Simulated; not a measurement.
# Ba3Co2O8, a composed functional: a self-consistent calculation at fixed positions

Program: an electronic-structure code (development build), plane waves with its own PAW datasets. The cell is a known structure type with other elements put in, at an estimated volume. It was generated, and needn't be a real material.

## Input

Lengths are in Å, energies in eV and positions fractional. Keys for the starting density, mixing and convergence are left out.

```yaml
crystal:
  lattice:
    - [5.78066479, 0.0, 0.0]
    - [-2.89033239, 5.0062082, 0.0]
    - [-2.89033239, 1.66873573, 7.1220739]
  atoms:
    - { symbol: Ba, position: [0.0, 0.0, 0.0] }
    - { symbol: Ba, position: [0.79487, 0.20513, 0.3846] }
    - { symbol: Ba, position: [0.20513, 0.79487, 0.6154] }
    - { symbol: Co, position: [0.40732, 0.59268, 0.22197] }
    - { symbol: Co, position: [0.59268, 0.40732, 0.77803] }
    - { symbol: O, position: [0.75781, 0.72709, 0.30363] }
    - { symbol: O, position: [0.27291, 0.72709, 0.30363] }
    - { symbol: O, position: [0.27291, 0.24219, 0.30363] }
    - { symbol: O, position: [0.72709, 0.75781, 0.69637] }
    - { symbol: O, position: [0.72709, 0.27291, 0.69637] }
    - { symbol: O, position: [0.24219, 0.27291, 0.69637] }
    - { symbol: O, position: [0.32819, 0.67181, 0.98458] }
    - { symbol: O, position: [0.67181, 0.32819, 0.01542] }
kpoints:
  mp_grid: { grid: [4, 4, 3], shift: [0.5, 0.5, 0.5] }
magnetization:
  spin_polarized: false
scf:
  occupations: { method: gaussian, width: 0.031 }
  lower_state_search: "off"
hamiltonian:
  pseudopotentials: { kind: paw }
  xc: { exchange: { rpbe: 0.72, b88: 0.28 }, correlation: lyp }
basis:
  ecutwfc: 420
```

## Result

- Free energy: -32701.9479 eV per cell, -2515.5345 eV per atom (its zero depends on the PAW datasets)
- Energy extrapolated to zero smearing: -32701.9479 eV per cell
- Valence electrons: 112
- k-points at the start of the run: 16
- Spin: not polarised

Electrons near each atom are the smooth valence density's integral over a sphere (radii in Å: Ba 1.40, Co 1.39, O 0.95). The spheres may overlap, only waves up to 11 Å⁻¹ are summed, and the values aren't ionic charges.

| Atom | Electrons |
|---|---|
| Ba 1 | 7.38 |
| Ba 2 | 7.37 |
| Ba 3 | 7.37 |
| Co 4 | 18.84 |
| Co 5 | 18.84 |
| O 6 | 5.65 |
| O 7 | 5.65 |
| O 8 | 5.65 |
| O 9 | 5.65 |
| O 10 | 5.65 |
| O 11 | 5.65 |
| O 12 | 5.63 |
| O 13 | 5.63 |

Long-wave Fourier components of the smooth valence density, as its integral over the cell times exp(-iG·r), in electrons:

| h k l | d, Å | Re | Im |
|---|---|---|---|
| 0 0 1 | 7.122 | 1.64 | 0.00 |
| 0 1 0 | 4.874 | -22.5 | 0.00 |
| 1 0 0 | 4.874 | -22.5 | 0.00 |
| 1 -1 -1 | 4.874 | -22.5 | 0.00 |
| 0 1 1 | 4.533 | 12.2 | 0.00 |
| 1 0 -1 | 4.533 | 12.2 | 0.00 |
| 1 -1 0 | 4.533 | 12.2 | 0.00 |
| 1 -1 -2 | 3.653 | -22.0 | 0.00 |
| 0 1 -1 | 3.653 | -22.0 | 0.00 |
| 1 0 1 | 3.653 | -22.0 | 0.00 |
| 0 0 2 | 3.561 | -32.8 | 0.00 |
| 0 1 2 | 3.250 | 26.6 | 0.00 |
| 1 0 -2 | 3.250 | 26.6 | 0.00 |
| 1 -1 1 | 3.250 | 26.6 | 0.00 |

This state isn't known to be the ground state.
